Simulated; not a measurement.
# Ni2SrSb2H4FeNa2, r2SCAN: a self-consistent calculation at fixed positions

Program: an electronic-structure code (development build), plane waves with its own PAW datasets. The cell is a stack of two films. It was generated, and needn't be a real material.

## Input

Lengths are in Å, energies in eV and positions fractional. Keys for the starting density, mixing and convergence are left out.

```yaml
crystal:
  lattice:
    - [5.402742, -0.002751, 0.000923]
    - [1.855524, 4.113379, 0.009558]
    - [0.001465, 0.019128, 8.530974]
  atoms:
    - { symbol: Ni, position: [0.606647, 0.630812, 0.193182] }
    - { symbol: Ni, position: [0.792137, 0.023351, 0.425115] }
    - { symbol: Sr, position: [0.022048, 0.902383, 0.069962] }
    - { symbol: Sb, position: [0.437024, 0.192457, 0.230109] }
    - { symbol: Sb, position: [0.001527, 0.403186, 0.396702] }
    - { symbol: H, position: [0.458072, 0.665242, 0.638691] }
    - { symbol: H, position: [0.005908, 0.037405, 0.64915] }
    - { symbol: H, position: [0.862009, 0.896717, 0.842015] }
    - { symbol: H, position: [0.267384, 0.460109, 0.838668] }
    - { symbol: Fe, position: [0.115317, 0.817866, 0.73897] }
    - { symbol: Na, position: [0.482032, 0.119588, 0.66027] }
    - { symbol: Na, position: [0.793338, 0.457194, 0.856268] }
kpoints:
  mp_grid: { grid: [4, 5, 2], shift: [0.5, 0.0, 0.5] }
magnetization:
  spin_polarized: false
scf:
  occupations: { method: fermi_dirac }
  lower_state_search: "off"
hamiltonian:
  pseudopotentials: { kind: paw }
  xc: r2scan
basis:
  ecutwfc: 500
```

## Result

- Free energy: -35767.0104 eV per cell, -2980.5842 eV per atom (its zero depends on the PAW datasets)
- Energy extrapolated to zero smearing: -35766.9120 eV per cell
- Valence electrons: 114
- k-points at the start of the run: 20
- Spin: not polarised

Electrons near each atom are the smooth valence density's integral over a sphere (radii in Å: Ni 1.38, Sr 1.40, Sb 1.40, H 0.66, Fe 1.40, Na 1.40). The spheres may overlap, only waves up to 11 Å⁻¹ are summed, and the values aren't ionic charges.

| Atom | Electrons |
|---|---|
| Ni 1 | 17.77 |
| Ni 2 | 17.70 |
| Sr 3 | 8.18 |
| Sb 4 | 13.49 |
| Sb 5 | 13.30 |
| H 6 | 0.63 |
| H 7 | 1.05 |
| H 8 | 0.76 |
| H 9 | 0.66 |
| Fe 10 | 16.29 |
| Na 11 | 8.41 |
| Na 12 | 8.34 |

Long-wave Fourier components of the smooth valence density, as its integral over the cell times exp(-iG·r), in electrons:

| h k l | d, Å | Re | Im |
|---|---|---|---|
| 0 0 1 | 8.531 | -11.2 | -17.6 |
| 1 0 0 | 4.926 | 4.79 | 16.7 |
| 1 0 -1 | 4.269 | -23.0 | -21.8 |
| 0 0 2 | 4.266 | -25.9 | 3.93 |
| 1 0 1 | 4.263 | 7.89 | 10.5 |
| 0 1 0 | 4.114 | 8.71 | 2.06 |
| 1 1 0 | 4.091 | 3.90 | 6.76 |
| 0 1 1 | 3.712 | -22.1 | 19.5 |
| 0 1 -1 | 3.699 | -3.94 | 5.99 |
| 1 1 1 | 3.693 | 0.29 | -0.93 |
| 1 1 -1 | 3.684 | 13.6 | -28.9 |
| 1 0 -2 | 3.227 | 32.8 | -13.8 |
| 1 0 2 | 3.222 | 2.97 | 35.9 |
| 0 1 2 | 2.968 | 19.1 | -13.7 |

This state isn't known to be the ground state.
